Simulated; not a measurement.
# Pd3Se4Cs2, a composed functional: a self-consistent calculation at fixed positions

Program: an electronic-structure code (development build), plane waves with its own PAW datasets. The cell is a known structure type with other elements put in, at an estimated volume. It was generated, and needn't be a real material.

## Input

Lengths are in Å, energies in eV and positions fractional. Keys for the starting density, mixing and convergence are left out.

```yaml
crystal:
  lattice:
    - [-5.614978, 0.0, 3.303841]
    - [5.614978, 0.0, 3.303841]
    - [0.0, 7.031649, 3.303841]
  atoms:
    - { symbol: Pd, position: [0.0, 0.0, 0.0] }
    - { symbol: Se, position: [0.719, 0.049, 0.232] }
    - { symbol: Se, position: [0.281, 0.951, 0.768] }
    - { symbol: Se, position: [0.951, 0.281, 0.768] }
    - { symbol: Se, position: [0.049, 0.719, 0.232] }
    - { symbol: Pd, position: [0.0, 0.5, 0.0] }
    - { symbol: Pd, position: [0.5, 0.0, 0.0] }
    - { symbol: Cs, position: [0.658, 0.658, 0.684] }
    - { symbol: Cs, position: [0.342, 0.342, 0.316] }
kpoints:
  mp_grid: { grid: [4, 4, 3], shift: [0.0, 0.0, 0.0] }
magnetization:
  spin_polarized: false
scf:
  occupations: { method: fermi_dirac }
  lower_state_search: "off"
hamiltonian:
  pseudopotentials: { kind: paw }
  xc: { exchange: r2scan, correlation: pbe }
basis:
  ecutwfc: 500
```

## Result

- Free energy: -54245.1123 eV per cell, -6027.2347 eV per atom (its zero depends on the PAW datasets)
- Energy extrapolated to zero smearing: -54245.1118 eV per cell
- Valence electrons: 136
- k-points at the start of the run: 17
- Spin: not polarised

Electrons near each atom are the smooth valence density's integral over a sphere (radii in Å: Pd 1.40, Se 1.40, Cs 1.40). The spheres may overlap, only waves up to 11 Å⁻¹ are summed, and the values aren't ionic charges.

| Atom | Electrons |
|---|---|
| Pd 1 | 17.43 |
| Se 2 | 15.13 |
| Se 3 | 15.13 |
| Se 4 | 15.13 |
| Se 5 | 15.13 |
| Pd 6 | 17.32 |
| Pd 7 | 17.32 |
| Cs 8 | 6.71 |
| Cs 9 | 6.71 |

Long-wave Fourier components of the smooth valence density, as its integral over the cell times exp(-iG·r), in electrons:

| h k l | d, Å | Re | Im |
|---|---|---|---|
| 0 0 1 | 7.032 | 50.5 | 0.00 |
| 1 -1 0 | 5.615 | -30.6 | 0.00 |
| 0 1 0 | 5.279 | 30.1 | 0.00 |
| 0 1 1 | 5.279 | 30.1 | 0.00 |
| 1 0 0 | 5.279 | 30.1 | 0.00 |
| 1 0 1 | 5.279 | 30.1 | 0.00 |
| 1 -1 1 | 4.388 | -21.4 | 0.00 |
| 1 -1 -1 | 4.388 | -21.4 | 0.00 |
| 0 1 2 | 3.619 | 6.95 | 0.00 |
| 0 1 -1 | 3.619 | 6.95 | 0.00 |
| 1 0 2 | 3.619 | 6.95 | 0.00 |
| 1 0 -1 | 3.619 | 6.95 | 0.00 |
| 0 0 2 | 3.516 | -13.0 | 0.00 |
| 1 1 1 | 3.304 | 40.7 | 0.00 |

This state isn't known to be the ground state.
